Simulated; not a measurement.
# F4S4Hg6, PBE: a self-consistent calculation at fixed positions

Program: an electronic-structure code (development build), plane waves with its own PAW datasets. The cell is strained, with displaced atoms. It was generated, and needn't be a real material.

## Input

Lengths are in Å, energies in eV and positions fractional. Keys for the starting density, mixing and convergence are left out.

```yaml
crystal:
  lattice:
    - [-4.109337, 4.009962, 4.140034]
    - [4.14385, -4.07107, 4.235655]
    - [3.986804, 3.948537, -4.201143]
  atoms:
    - { symbol: F, position: [0.098216, 0.079454, 0.091936] }
    - { symbol: F, position: [0.50137, 0.009085, 0.40597] }
    - { symbol: F, position: [0.428316, 0.508398, 0.002716] }
    - { symbol: F, position: [0.986924, 0.42726, 0.51169] }
    - { symbol: S, position: [0.59537, 0.591781, 0.600428] }
    - { symbol: S, position: [0.523905, 0.007998, 0.927591] }
    - { symbol: S, position: [0.927749, 0.51727, 0.984793] }
    - { symbol: S, position: [0.973923, 0.9108, 0.460469] }
    - { symbol: Hg, position: [0.23088, 0.578654, 0.321975] }
    - { symbol: Hg, position: [0.736163, 0.903368, 0.142684] }
    - { symbol: Hg, position: [0.343551, 0.248209, 0.597144] }
    - { symbol: Hg, position: [0.189201, 0.756459, 0.923663] }
    - { symbol: Hg, position: [0.583079, 0.336733, 0.231611] }
    - { symbol: Hg, position: [0.924519, 0.157142, 0.753339] }
kpoints:
  mp_grid: { grid: [3, 3, 3], shift: [0.5, 0.5, 0.0] }
magnetization:
  spin_polarized: false
scf:
  occupations: { method: fermi_dirac }
  lower_state_search: "off"
hamiltonian:
  pseudopotentials: { kind: paw }
  xc: pbe
basis:
  ecutwfc: 420
```

## Result

- Free energy: -89720.7681 eV per cell, -6408.6263 eV per atom (its zero depends on the PAW datasets)
- Energy extrapolated to zero smearing: -89720.7681 eV per cell
- Valence electrons: 172
- k-points at the start of the run: 14
- Spin: not polarised

Electrons near each atom are the smooth valence density's integral over a sphere (radii in Å: F 0.96, S 1.32, Hg 1.40). The spheres may overlap, only waves up to 11 Å⁻¹ are summed, and the values aren't ionic charges.

| Atom | Electrons |
|---|---|
| F 1 | 6.62 |
| F 2 | 6.62 |
| F 3 | 6.63 |
| F 4 | 6.62 |
| S 5 | 5.21 |
| S 6 | 5.53 |
| S 7 | 5.40 |
| S 8 | 5.47 |
| Hg 9 | 18.53 |
| Hg 10 | 18.82 |
| Hg 11 | 18.44 |
| Hg 12 | 18.54 |
| Hg 13 | 18.52 |
| Hg 14 | 18.48 |

Long-wave Fourier components of the smooth valence density, as its integral over the cell times exp(-iG·r), in electrons:

| h k l | d, Å | Re | Im |
|---|---|---|---|
| 0 1 0 | 5.856 | 0.39 | -11.9 |
| 0 1 -1 | 5.811 | -1.42 | 14.3 |
| 1 0 -1 | 5.809 | -3.79 | -13.2 |
| 1 -1 0 | 5.773 | -0.64 | 12.7 |
| 1 0 0 | 5.726 | -2.41 | -13.7 |
| 0 0 1 | 5.601 | 7.21 | -13.8 |
| 1 1 -1 | 4.187 | -5.65 | -1.67 |
| 1 -1 -1 | 4.064 | -3.51 | -0.05 |
| 1 -1 1 | 3.978 | -7.05 | 6.04 |
| 0 2 -1 | 3.417 | -21.6 | 31.7 |
| 1 -2 0 | 3.374 | 24.2 | 31.2 |
| 2 0 -1 | 3.364 | 20.6 | -31.2 |
| 1 1 -2 | 3.362 | -19.9 | -28.3 |
| 1 1 0 | 3.346 | 16.0 | 28.0 |

This state isn't known to be the ground state.
